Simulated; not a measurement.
# Cu4F12, PBE +U: a self-consistent calculation at fixed positions

Program: an electronic-structure code (development build), plane waves with its own PAW datasets. The cell is a known structure type with other elements put in, at an estimated volume. It was generated, and needn't be a real material.

## Input

Lengths are in Å, energies in eV and positions fractional. Keys for the starting density, mixing and convergence are left out.

```yaml
crystal:
  lattice:
    - [2.4087008, -4.29928334, 0.0]
    - [0.0, 2.82438009, -4.03837922]
    - [5.26508891, 8.59856668, 0.0]
  atoms:
    - { symbol: Cu, position: [0.237, 0.763, 0.3555], spin: 1.0 }
    - { symbol: Cu, position: [0.237, 0.763, 0.8555], spin: -1.0 }
    - { symbol: Cu, position: [0.763, 0.237, 0.1445], spin: 1.0 }
    - { symbol: Cu, position: [0.763, 0.237, 0.6445], spin: -1.0 }
    - { symbol: F, position: [0.43, 0.0, 0.0] }
    - { symbol: F, position: [0.43, 0.0, 0.5] }
    - { symbol: F, position: [0.0, 0.43, 0.0] }
    - { symbol: F, position: [0.0, 0.43, 0.5] }
    - { symbol: F, position: [0.57, 0.57, 0.0] }
    - { symbol: F, position: [0.57, 0.57, 0.5] }
    - { symbol: F, position: [0.07, 0.5, 0.25] }
    - { symbol: F, position: [0.07, 0.5, 0.75] }
    - { symbol: F, position: [0.5, 0.07, 0.25] }
    - { symbol: F, position: [0.5, 0.07, 0.75] }
    - { symbol: F, position: [0.93, 0.93, 0.25] }
    - { symbol: F, position: [0.93, 0.93, 0.75] }
kpoints:
  mp_grid: { grid: [5, 5, 2], shift: [0.0, 0.0, 0.0] }
magnetization:
  spin_polarized: true
scf:
  occupations: { method: methfessel_paxton, width: 0.0996 }
  lower_state_search: "off"
hamiltonian:
  pseudopotentials: { kind: paw }
  xc: pbe
  hubbard:
    projectors: all-electron-ortho-atomic
    sites:
      - { l: d, u_eff: 1.94, site: 0 }
      - { l: d, u_eff: 1.94, site: 1 }
      - { l: d, u_eff: 1.94, site: 2 }
      - { l: d, u_eff: 1.94, site: 3 }
      - { l: p, u_eff: 0.0, site: 4 }
      - { l: p, u_eff: 0.0, site: 5 }
      - { l: p, u_eff: 0.0, site: 6 }
      - { l: p, u_eff: 0.0, site: 7 }
      - { l: p, u_eff: 0.0, site: 8 }
      - { l: p, u_eff: 0.0, site: 9 }
      - { l: p, u_eff: 0.0, site: 10 }
      - { l: p, u_eff: 0.0, site: 11 }
      - { l: p, u_eff: 0.0, site: 12 }
      - { l: p, u_eff: 0.0, site: 13 }
      - { l: p, u_eff: 0.0, site: 14 }
      - { l: p, u_eff: 0.0, site: 15 }
    v: [{ species: [Cu, F], l: [d, p], v: 1.13, r_cut: 2.048 }]
basis:
  ecutwfc: 420
```

## Result

- Free energy: -36184.1996 eV per cell, -2261.5125 eV per atom (its zero depends on the PAW datasets)
- Energy extrapolated to zero smearing: -36184.1996 eV per cell
- Valence electrons: 160
- k-points at the start of the run: 26 (the crystal's symmetry wasn't imposed)
- Spin: collinear
- Total spin moment of the cell: about 0.0 μB

Electrons near each atom are the smooth valence density's integral over a sphere (radii in Å: Cu 1.40, F 0.96). The spheres may overlap, only waves up to 11 Å⁻¹ are summed, and the values aren't ionic charges. The spin moments are the program's own, from other spheres that don't overlap.

| Atom | Electrons | Spin moment, μB |
|---|---|---|
| Cu 1 | 21.01 | 0.91 |
| Cu 2 | 21.01 | 0.91 |
| Cu 3 | 21.01 | -0.91 |
| Cu 4 | 21.01 | -0.91 |
| F 5 | 6.69 | 0.00 |
| F 6 | 6.69 | 0.00 |
| F 7 | 6.69 | 0.00 |
| F 8 | 6.69 | 0.00 |
| F 9 | 6.69 | 0.00 |
| F 10 | 6.69 | 0.00 |
| F 11 | 6.87 | 0.00 |
| F 12 | 6.87 | 0.00 |
| F 13 | 6.87 | 0.00 |
| F 14 | 6.87 | 0.00 |
| F 15 | 6.87 | 0.00 |
| F 16 | 6.87 | 0.00 |

Long-wave Fourier components of the smooth valence density, as its integral over the cell times exp(-iG·r), in electrons:

| h k l | d, Å | Re | Im |
|---|---|---|---|
| 0 0 2 | 4.162 | -15.2 | 0.00 |
| 1 0 0 | 4.038 | 5.09 | 0.00 |
| 0 1 0 | 4.038 | 5.09 | 0.00 |
| 1 -1 -2 | 4.038 | 5.09 | 0.00 |
| 1 0 -2 | 3.523 | -78.5 | 0.00 |
| 0 1 2 | 3.523 | -78.5 | 0.00 |
| 1 -1 0 | 3.523 | -78.5 | 0.00 |
| 1 0 2 | 2.519 | 33.6 | 0.00 |
| 0 1 -2 | 2.519 | 33.6 | 0.00 |
| 1 -1 -4 | 2.519 | 33.6 | 0.00 |
| 1 1 0 | 2.464 | 29.1 | 0.05 |
| 2 -1 -2 | 2.464 | 29.1 | -0.05 |
| 1 -2 -2 | 2.464 | 29.1 | 0.05 |
| 1 0 -4 | 2.155 | 19.1 | 0.00 |

This state isn't known to be the ground state.
